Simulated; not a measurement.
# Ca11S12, PBE: a self-consistent calculation at fixed positions

Program: an electronic-structure code (development build), plane waves with its own PAW datasets. The cell is a crystal's, with a point defect. It was generated, and needn't be a real material.

## Input

Lengths are in Å, energies in eV and positions fractional. Keys for the starting density, mixing and convergence are left out.

```yaml
crystal:
  lattice:
    - [0.0, 5.7101577, 5.7101577]
    - [5.7101577, 0.0, 5.7101577]
    - [8.56523655, 8.56523655, 0.0]
  atoms:
    - { symbol: Ca, position: [0.0, 0.0, 0.333333333] }
    - { symbol: Ca, position: [0.0, 0.0, 0.666666667] }
    - { symbol: Ca, position: [0.0, 0.5, 0.0] }
    - { symbol: Ca, position: [0.0, 0.5, 0.333333333] }
    - { symbol: Ca, position: [0.0, 0.5, 0.666666667] }
    - { symbol: Ca, position: [0.5, 0.0, 0.0] }
    - { symbol: Ca, position: [0.5, 0.0, 0.333333333] }
    - { symbol: Ca, position: [0.5, 0.0, 0.666666667] }
    - { symbol: Ca, position: [0.5, 0.5, 0.0] }
    - { symbol: Ca, position: [0.5, 0.5, 0.333333333] }
    - { symbol: Ca, position: [0.5, 0.5, 0.666666667] }
    - { symbol: S, position: [0.25, 0.25, 0.166666667] }
    - { symbol: S, position: [0.25, 0.25, 0.5] }
    - { symbol: S, position: [0.256044085, 0.256044085, 0.829303943], spin: 0.1667 }
    - { symbol: S, position: [0.256044085, 0.743955915, 0.170696057], spin: 0.1667 }
    - { symbol: S, position: [0.25, 0.75, 0.5] }
    - { symbol: S, position: [0.256044085, 0.743955915, 0.829303943], spin: 0.1667 }
    - { symbol: S, position: [0.743955915, 0.256044085, 0.170696057], spin: 0.1667 }
    - { symbol: S, position: [0.75, 0.25, 0.5] }
    - { symbol: S, position: [0.743955915, 0.256044085, 0.829303943], spin: 0.1667 }
    - { symbol: S, position: [0.743955915, 0.743955915, 0.170696057], spin: 0.1667 }
    - { symbol: S, position: [0.75, 0.75, 0.5] }
    - { symbol: S, position: [0.75, 0.75, 0.833333333] }
kpoints:
  mp_grid: { grid: [3, 3, 2], shift: [0.0, 0.0, 0.5] }
magnetization:
  spin_polarized: true
scf:
  occupations: { method: gaussian, width: 0.0982 }
hamiltonian:
  pseudopotentials: { kind: paw }
  xc: pbe
basis:
  ecutwfc: 420
total_charge: -1
```

## Result

- Free energy: -30849.8153 eV per cell, -1341.2963 eV per atom (its zero depends on the PAW datasets)
- Energy extrapolated to zero smearing: -30849.7917 eV per cell
- Valence electrons: 183
- k-points at the start of the run: 6
- Spin: collinear, with every site's spin moment under 0.01 μB

Electrons near each atom are the smooth valence density's integral over a sphere (radii in Å: Ca 1.40, S 1.32). The spheres may overlap, only waves up to 11 Å⁻¹ are summed, and the values aren't ionic charges.

| Atom | Electrons |
|---|---|
| Ca 1 | 8.46 |
| Ca 2 | 8.46 |
| Ca 3 | 8.45 |
| Ca 4 | 8.46 |
| Ca 5 | 8.46 |
| Ca 6 | 8.45 |
| Ca 7 | 8.46 |
| Ca 8 | 8.46 |
| Ca 9 | 8.45 |
| Ca 10 | 8.52 |
| Ca 11 | 8.52 |
| S 12 | 5.40 |
| S 13 | 5.40 |
| S 14 | 5.34 |
| S 15 | 5.34 |
| S 16 | 5.40 |
| S 17 | 5.34 |
| S 18 | 5.34 |
| S 19 | 5.40 |
| S 20 | 5.34 |
| S 21 | 5.34 |
| S 22 | 5.40 |
| S 23 | 5.40 |

Long-wave Fourier components of the smooth valence density, as its integral over the cell times exp(-iG·r), in electrons:

| h k l | d, Å | Re | Im |
|---|---|---|---|
| 0 0 1 | 9.890 | -9.88 | 0.00 |
| 1 1 1 | 6.994 | -9.49 | 0.00 |
| 0 1 1 | 6.593 | -8.78 | 0.00 |
| 1 0 1 | 6.593 | -8.78 | 0.00 |
| 0 1 0 | 6.593 | -9.67 | 0.00 |
| 1 0 0 | 6.593 | -9.67 | 0.00 |
| 1 1 0 | 5.710 | -7.84 | 0.00 |
| 1 1 2 | 5.710 | -9.18 | 0.00 |
| 0 0 2 | 4.945 | -8.95 | 0.00 |
| 0 1 2 | 4.798 | -7.00 | 0.00 |
| 0 1 -1 | 4.798 | -8.09 | 0.00 |
| 1 0 2 | 4.798 | -7.00 | 0.00 |
| 1 0 -1 | 4.798 | -8.09 | 0.00 |
| 1 1 3 | 4.038 | -6.70 | 0.00 |

This state isn't known to be the ground state.
